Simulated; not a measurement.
# Cu2O4Ca4Br4, PBE: a self-consistent calculation at fixed positions

Program: an electronic-structure code (development build), plane waves with its own PAW datasets. The cell is a slab in vacuum. It was generated, and needn't be a real material.

## Input

Lengths are in Å, energies in eV and positions fractional. Keys for the starting density, mixing and convergence are left out.

```yaml
crystal:
  lattice:
    - [5.376009, 0.0, 0.0]
    - [0.017667, -8.887128, 0.0]
    - [0.0, 0.0, 20.86230274]
  atoms:
    - { symbol: Cu, position: [0.369421, 0.0834, 0.46283671] }
    - { symbol: Cu, position: [0.826225, 0.165536, 0.5981515] }
    - { symbol: O, position: [0.632351, 0.031899, 0.40494792] }
    - { symbol: O, position: [0.101546, 0.108634, 0.52619457] }
    - { symbol: O, position: [0.127512, 0.019514, 0.39966607] }
    - { symbol: O, position: [0.602639, 0.119931, 0.53020487] }
    - { symbol: Ca, position: [0.86239, 0.226453, 0.44838801] }
    - { symbol: Ca, position: [0.331443, 0.32679, 0.57215332] }
    - { symbol: Ca, position: [0.876493, 0.89395, 0.48922079] }
    - { symbol: Ca, position: [0.344191, 0.001344, 0.61625517] }
    - { symbol: Br, position: [0.849368, 0.665189, 0.38374483] }
    - { symbol: Br, position: [0.342321, 0.758338, 0.50655418] }
    - { symbol: Br, position: [0.357887, 0.381533, 0.41996363] }
    - { symbol: Br, position: [0.835524, 0.466933, 0.55187563] }
kpoints:
  mp_grid: { grid: [4, 2, 1], shift: [0.0, 0.5, 0.0] }
magnetization:
  spin_polarized: false
scf:
  occupations: { method: fermi_dirac }
hamiltonian:
  pseudopotentials: { kind: paw }
  xc: pbe
basis:
  ecutwfc: 420
efield:
  axis: 3
  dipole_correction: true
```

## Result

- Free energy: -33925.8678 eV per cell, -2423.2763 eV per atom (its zero depends on the PAW datasets)
- Energy extrapolated to zero smearing: -33925.6654 eV per cell
- Valence electrons: 130
- k-points at the start of the run: 4
- Spin: not polarised

Electrons near each atom are the smooth valence density's integral over a sphere (radii in Å: Cu 1.40, O 0.95, Ca 1.40, Br 1.40). The spheres may overlap, only waves up to 11 Å⁻¹ are summed, and the values aren't ionic charges.

| Atom | Electrons |
|---|---|
| Cu 1 | 19.20 |
| Cu 2 | 18.58 |
| O 3 | 5.44 |
| O 4 | 5.65 |
| O 5 | 5.38 |
| O 6 | 5.68 |
| Ca 7 | 8.56 |
| Ca 8 | 8.42 |
| Ca 9 | 8.47 |
| Ca 10 | 8.38 |
| Br 11 | 5.88 |
| Br 12 | 6.08 |
| Br 13 | 6.02 |
| Br 14 | 6.08 |

Long-wave Fourier components of the smooth valence density, as its integral over the cell times exp(-iG·r), in electrons:

| h k l | d, Å | Re | Im |
|---|---|---|---|
| 0 0 1 | 20.862 | -115 | 3.15 |
| 0 0 2 | 10.431 | 76.9 | -4.13 |
| 0 1 0 | 8.887 | 45.1 | -39.9 |
| 0 1 1 | 8.176 | -29.9 | 37.6 |
| 0 1 -1 | 8.176 | -50.5 | 33.3 |
| 0 0 3 | 6.954 | -31.8 | 2.00 |
| 0 1 2 | 6.765 | 12.6 | -24.2 |
| 0 1 -2 | 6.765 | 43.0 | -22.7 |
| 0 1 3 | 5.477 | -0.60 | 2.51 |
| 0 1 -3 | 5.477 | -25.9 | 12.4 |
| 1 0 0 | 5.376 | -1.38 | 1.57 |
| 0 0 4 | 5.216 | -3.84 | 2.85 |
| 1 0 1 | 5.206 | -1.04 | 0.77 |
| 1 0 -1 | 5.206 | 5.01 | -1.15 |

This state isn't known to be the ground state.
